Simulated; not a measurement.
# Ag2Ga2Se4, PBE: a self-consistent calculation at fixed positions

Program: an electronic-structure code (development build), plane waves with its own PAW datasets. The cell matches entry 1509351 of the Crystallography Open Database, at 1.027 times its volume per atom.

## Input

Lengths are in Å, energies in eV and positions fractional. Keys for the starting density, mixing and convergence are left out.

```yaml
crystal:
  lattice:
    - [0.0, 6.026279, 0.0]
    - [6.026279, 0.0, 0.0]
    - [3.01314, 3.01314, -5.488525]
  atoms:
    - { symbol: Ag, position: [0.0, 0.0, 0.0] }
    - { symbol: Ag, position: [0.75, 0.25, 0.5] }
    - { symbol: Ga, position: [0.5, 0.5, 0.0] }
    - { symbol: Ga, position: [0.25, 0.75, 0.5] }
    - { symbol: Se, position: [0.375, 0.395, 0.75] }
    - { symbol: Se, position: [0.605, 0.125, 0.25] }
    - { symbol: Se, position: [0.875, 0.855, 0.75] }
    - { symbol: Se, position: [0.145, 0.625, 0.25] }
kpoints:
  mp_grid: { grid: [4, 4, 4], shift: [0.0, 0.0, 0.0] }
magnetization:
  spin_polarized: false
scf:
  occupations: { method: fermi_dirac }
  lower_state_search: "off"
hamiltonian:
  pseudopotentials: { kind: paw }
  xc: pbe
basis:
  ecutwfc: 420
```

## Result

- Free energy: -44627.0127 eV per cell, -5578.3766 eV per atom (its zero depends on the PAW datasets)
- Energy extrapolated to zero smearing: -44627.0080 eV per cell
- Valence electrons: 128
- k-points at the start of the run: 13
- Spin: not polarised

Electrons near each atom are the smooth valence density's integral over a sphere (radii in Å: Ag 1.40, Ga 1.40, Se 1.40). The spheres may overlap, only waves up to 11 Å⁻¹ are summed, and the values aren't ionic charges.

| Atom | Electrons |
|---|---|
| Ag 1 | 18.12 |
| Ag 2 | 18.12 |
| Ga 3 | 12.03 |
| Ga 4 | 12.03 |
| Se 5 | 15.09 |
| Se 6 | 15.09 |
| Se 7 | 15.09 |
| Se 8 | 15.09 |

Long-wave Fourier components of the smooth valence density, as its integral over the cell times exp(-iG·r), in electrons:

| h k l | d, Å | Re | Im |
|---|---|---|---|
| 0 1 1 | 5.283 | 2.78 | 2.78 |
| 1 0 1 | 5.283 | 2.78 | -2.78 |
| 0 1 0 | 5.283 | 2.78 | -2.78 |
| 1 0 0 | 5.283 | 2.78 | 2.78 |
| 1 1 2 | 3.366 | 46.3 | -46.3 |
| 1 1 0 | 3.366 | 46.3 | 46.3 |
| 1 -1 1 | 3.366 | 46.3 | 46.3 |
| 1 -1 -1 | 3.366 | 46.3 | -46.3 |
| 0 1 2 | 3.128 | 5.86 | -5.86 |
| 1 0 2 | 3.128 | 5.86 | 5.86 |
| 0 1 -1 | 3.128 | 5.86 | 5.86 |
| 1 0 -1 | 3.128 | 5.86 | -5.86 |
| 0 2 1 | 3.013 | 0.50 | 0.00 |
| 2 0 1 | 3.013 | 0.50 | 0.00 |

This state isn't known to be the ground state.
